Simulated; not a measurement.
# Bi2Ge2O6, a composed functional: a self-consistent calculation at fixed positions

Program: an electronic-structure code (development build), plane waves with its own PAW datasets. The cell is a known structure type with other elements put in, at an estimated volume. It was generated, and needn't be a real material.

## Input

Lengths are in Å, energies in eV and positions fractional. Keys for the starting density, mixing and convergence are left out.

```yaml
crystal:
  lattice:
    - [5.546494, 0.0, 0.0]
    - [-2.773247, 4.803411, 0.0]
    - [-2.773247, 1.601137, 5.280904]
  atoms:
    - { symbol: Bi, position: [0.36388, 0.63612, 0.09164] }
    - { symbol: Bi, position: [0.63612, 0.36388, 0.90836] }
    - { symbol: Ge, position: [0.15687, 0.84313, 0.47061] }
    - { symbol: Ge, position: [0.84313, 0.15687, 0.52939] }
    - { symbol: O, position: [0.5599, 0.796, 0.7221] }
    - { symbol: O, position: [0.204, 0.0418, 0.7221] }
    - { symbol: O, position: [0.9582, 0.4401, 0.7221] }
    - { symbol: O, position: [0.4401, 0.204, 0.2779] }
    - { symbol: O, position: [0.796, 0.9582, 0.2779] }
    - { symbol: O, position: [0.0418, 0.5599, 0.2779] }
kpoints:
  mp_grid: { grid: [4, 4, 4], shift: [0.0, 0.0, 0.0] }
magnetization:
  spin_polarized: false
scf:
  occupations: { method: methfessel_paxton, width: 0.1037 }
  lower_state_search: "off"
hamiltonian:
  pseudopotentials: { kind: paw }
  xc: { exchange: { b88: 0.25, pbe: 0.75 }, correlation: vwn5 }
basis:
  ecutwfc: 420
```

## Result

- Free energy: -37129.9521 eV per cell, -3712.9952 eV per atom (its zero depends on the PAW datasets)
- Energy extrapolated to zero smearing: -37129.9521 eV per cell
- Valence electrons: 94
- k-points at the start of the run: 14
- Spin: not polarised

Electrons near each atom are the smooth valence density's integral over a sphere (radii in Å: Bi 1.40, Ge 1.40, O 0.95). The spheres may overlap, only waves up to 11 Å⁻¹ are summed, and the values aren't ionic charges.

| Atom | Electrons |
|---|---|
| Bi 1 | 12.70 |
| Bi 2 | 12.70 |
| Ge 3 | 13.08 |
| Ge 4 | 13.08 |
| O 5 | 5.67 |
| O 6 | 5.67 |
| O 7 | 5.67 |
| O 8 | 5.67 |
| O 9 | 5.67 |
| O 10 | 5.67 |

Long-wave Fourier components of the smooth valence density, as its integral over the cell times exp(-iG·r), in electrons:

| h k l | d, Å | Re | Im |
|---|---|---|---|
| 0 0 1 | 5.281 | -9.66 | 0.00 |
| 1 0 0 | 4.597 | 1.89 | 0.00 |
| 1 -1 -1 | 4.597 | 1.89 | 0.00 |
| 0 1 0 | 4.597 | 1.89 | 0.00 |
| 0 1 1 | 4.107 | -15.4 | 0.00 |
| 1 0 -1 | 4.107 | -15.4 | 0.00 |
| 1 -1 0 | 4.107 | -15.4 | 0.00 |
| 0 1 -1 | 3.056 | -26.3 | 0.00 |
| 1 0 1 | 3.056 | -26.3 | 0.00 |
| 1 -1 -2 | 3.056 | -26.3 | 0.00 |
| 1 1 0 | 2.773 | 20.8 | 0.00 |
| 1 -2 -1 | 2.773 | 20.8 | 0.00 |
| 2 -1 -1 | 2.773 | 20.8 | 0.00 |
| 1 0 -2 | 2.645 | 8.00 | 0.00 |

This state isn't known to be the ground state.
